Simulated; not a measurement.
# In2Ge3Ag2, PBE: a self-consistent calculation at fixed positions

Program: an electronic-structure code (development build), plane waves with its own PAW datasets. The cell is a crystal's, with a point defect. It was generated, and needn't be a real material.

## Input

Lengths are in Å, energies in eV and positions fractional. Keys for the starting density, mixing and convergence are left out.

```yaml
crystal:
  lattice:
    - [-0.000743, 5.88173, 0.169292]
    - [5.503651, -0.000743, 0.035032]
    - [2.717238, 2.775145, -5.430526]
  atoms:
    - { symbol: In, position: [0.522165, 0.506901, 8.0e-05] }
    - { symbol: In, position: [0.284291, 0.780219, 0.480754] }
    - { symbol: Ge, position: [0.341342, 0.428554, 0.728162] }
    - { symbol: Ge, position: [0.5959, 0.131195, 0.294694] }
    - { symbol: Ge, position: [0.155328, 0.636049, 0.237793] }
    - { symbol: Ag, position: [0.000492, 0.99786, 0.028339] }
    - { symbol: Ag, position: [0.724314, 0.254567, 0.490752] }
kpoints:
  mp_grid: { grid: [4, 4, 3], shift: [0.0, 0.0, 0.5] }
magnetization:
  spin_polarized: false
scf:
  occupations: { method: fermi_dirac }
  lower_state_search: "off"
hamiltonian:
  pseudopotentials: { kind: paw }
  xc: pbe
basis:
  ecutwfc: 420
```

## Result

- Free energy: -39253.2765 eV per cell, -5607.6109 eV per atom (its zero depends on the PAW datasets)
- Energy extrapolated to zero smearing: -39253.2170 eV per cell
- Valence electrons: 106
- k-points at the start of the run: 26
- Spin: not polarised

Electrons near each atom are the smooth valence density's integral over a sphere (radii in Å: In 1.40, Ge 1.40, Ag 1.40). The spheres may overlap, only waves up to 11 Å⁻¹ are summed, and the values aren't ionic charges.

| Atom | Electrons |
|---|---|
| In 1 | 11.67 |
| In 2 | 12.14 |
| Ge 3 | 13.33 |
| Ge 4 | 13.84 |
| Ge 5 | 13.17 |
| Ag 6 | 18.11 |
| Ag 7 | 18.35 |

Long-wave Fourier components of the smooth valence density, as its integral over the cell times exp(-iG·r), in electrons:

| h k l | d, Å | Re | Im |
|---|---|---|---|
| 0 0 1 | 5.525 | -4.30 | -17.2 |
| 1 0 0 | 5.318 | -8.83 | -6.18 |
| 1 0 1 | 5.065 | 21.0 | -11.9 |
| 0 1 0 | 4.951 | -3.19 | -10.3 |
| 0 1 1 | 4.902 | 8.70 | -3.20 |
| 1 -1 0 | 4.018 | -12.2 | 0.95 |
| 1 1 1 | 4.014 | 11.2 | -8.13 |
| 1 1 0 | 3.327 | 44.9 | 27.3 |
| 1 -1 -1 | 3.298 | 49.7 | -26.3 |
| 1 0 -1 | 3.207 | 7.00 | -0.20 |
| 1 -1 1 | 3.203 | 36.2 | 28.4 |
| 1 1 2 | 3.174 | 36.9 | -32.7 |
| 0 1 -1 | 3.079 | -2.12 | 20.1 |
| 0 1 2 | 3.043 | 18.1 | 0.81 |

This state isn't known to be the ground state.
